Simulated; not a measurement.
# NClSr2, PBE: a self-consistent calculation at fixed positions

Program: an electronic-structure code (development build), plane waves with its own PAW datasets. The cell matches entry 1528370 of the Crystallography Open Database, at 1.036 times its volume per atom.

## Input

Lengths are in Å, energies in eV and positions fractional. Keys for the starting density, mixing and convergence are left out.

```yaml
crystal:
  lattice:
    - [1.967679, 3.408113, 0.0]
    - [-1.967679, 3.408113, 0.0]
    - [0.0, -2.272075, 7.049659]
  atoms:
    - { symbol: "N", position: [0.5, 0.5, 0.5] }
    - { symbol: Cl, position: [0.0, 0.0, 0.0] }
    - { symbol: Sr, position: [0.2308, 0.2308, 0.6924] }
    - { symbol: Sr, position: [0.7692, 0.7692, 0.3076] }
kpoints:
  mp_grid: { grid: [5, 5, 3], shift: [0.0, 0.0, 0.0] }
magnetization:
  spin_polarized: false
scf:
  occupations: { method: fermi_dirac }
  lower_state_search: "off"
hamiltonian:
  pseudopotentials: { kind: paw }
  xc: pbe
basis:
  ecutwfc: 420
```

## Result

- Free energy: -8557.6339 eV per cell, -2139.4085 eV per atom (its zero depends on the PAW datasets)
- Energy extrapolated to zero smearing: -8557.6339 eV per cell
- Valence electrons: 32
- k-points at the start of the run: 24
- Spin: not polarised

Electrons near each atom are the smooth valence density's integral over a sphere (radii in Å: N 1.02, Cl 1.28, Sr 1.40). The spheres may overlap, only waves up to 11 Å⁻¹ are summed, and the values aren't ionic charges.

| Atom | Electrons |
|---|---|
| N 1 | 4.66 |
| Cl 2 | 6.25 |
| Sr 3 | 8.11 |
| Sr 4 | 8.11 |

Long-wave Fourier components of the smooth valence density, as its integral over the cell times exp(-iG·r), in electrons:

| h k l | d, Å | Re | Im |
|---|---|---|---|
| 0 0 1 | 7.050 | -4.71 | 0.00 |
| 0 0 2 | 3.525 | 0.09 | 0.00 |
| 0 1 0 | 3.365 | 1.42 | 0.00 |
| 1 0 0 | 3.365 | 1.42 | 0.00 |
| 1 1 -1 | 3.365 | 1.42 | 0.00 |
| 0 1 -1 | 3.244 | -2.15 | 0.00 |
| 1 0 -1 | 3.244 | -2.15 | 0.00 |
| 1 1 0 | 3.244 | -2.15 | 0.00 |
| 0 1 1 | 2.865 | 14.6 | 0.00 |
| 1 0 1 | 2.865 | 14.6 | 0.00 |
| 1 1 -2 | 2.865 | 14.6 | 0.00 |
| 0 1 -2 | 2.654 | 4.30 | 0.00 |
| 1 0 -2 | 2.654 | 4.30 | 0.00 |
| 1 1 1 | 2.654 | 4.30 | 0.00 |

This state isn't known to be the ground state.
